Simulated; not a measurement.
# CoSe4SnCu2, PBE: a self-consistent calculation at fixed positions

Program: an electronic-structure code (development build), plane waves with its own PAW datasets. The cell matches entry 1533615 of the Crystallography Open Database, at 0.984 times its volume per atom.

## Input

Lengths are in Å, energies in eV and positions fractional. Keys for the starting density, mixing and convergence are left out.

```yaml
crystal:
  lattice:
    - [0.0, 5.637127, 0.0]
    - [5.637127, 0.0, 0.0]
    - [2.818563, 2.818563, -5.626882]
  atoms:
    - { symbol: Co, position: [0.0, 0.0, 0.0] }
    - { symbol: Se, position: [0.3702, 0.3702, 0.7384] }
    - { symbol: Se, position: [0.6298, 0.1086, 0.2616] }
    - { symbol: Se, position: [0.8914, 0.8914, 0.7384] }
    - { symbol: Se, position: [0.1086, 0.6298, 0.2616] }
    - { symbol: Sn, position: [0.5, 0.5, 0.0] }
    - { symbol: Cu, position: [0.75, 0.25, 0.5] }
    - { symbol: Cu, position: [0.25, 0.75, 0.5] }
kpoints:
  mp_grid: { grid: [4, 4, 3], shift: [0.0, 0.0, 0.5] }
magnetization:
  spin_polarized: false
scf:
  occupations: { method: fermi_dirac }
  lower_state_search: "off"
hamiltonian:
  pseudopotentials: { kind: paw }
  xc: pbe
basis:
  ecutwfc: 420
```

## Result

- Free energy: -46278.2465 eV per cell, -5784.7808 eV per atom (its zero depends on the PAW datasets)
- Energy extrapolated to zero smearing: -46278.1165 eV per cell
- Valence electrons: 133
- k-points at the start of the run: 17
- Spin: not polarised

Electrons near each atom are the smooth valence density's integral over a sphere (radii in Å: Co 1.39, Se 1.40, Sn 1.40, Cu 1.40). The spheres may overlap, only waves up to 11 Å⁻¹ are summed, and the values aren't ionic charges.

| Atom | Electrons |
|---|---|
| Co 1 | 16.50 |
| Se 2 | 15.13 |
| Se 3 | 15.13 |
| Se 4 | 15.13 |
| Se 5 | 15.13 |
| Sn 6 | 12.30 |
| Cu 7 | 18.59 |
| Cu 8 | 18.59 |

Long-wave Fourier components of the smooth valence density, as its integral over the cell times exp(-iG·r), in electrons:

| h k l | d, Å | Re | Im |
|---|---|---|---|
| 0 0 1 | 5.627 | -12.0 | 0.00 |
| 0 1 0 | 5.040 | 6.50 | 0.00 |
| 0 1 1 | 5.040 | 6.50 | 0.00 |
| 1 0 0 | 5.040 | 6.50 | 0.00 |
| 1 0 1 | 5.040 | 6.50 | 0.00 |
| 1 1 1 | 3.986 | -8.12 | 0.00 |
| 1 -1 0 | 3.986 | -8.12 | 0.00 |
| 1 1 2 | 3.253 | 51.8 | -45.3 |
| 1 1 0 | 3.253 | 51.8 | 45.3 |
| 1 -1 1 | 3.253 | 51.8 | 45.3 |
| 1 -1 -1 | 3.253 | 51.8 | -45.3 |
| 0 1 2 | 3.123 | 2.19 | 0.00 |
| 0 1 -1 | 3.123 | 2.19 | 0.00 |
| 1 0 2 | 3.123 | 2.19 | 0.00 |

This state isn't known to be the ground state.
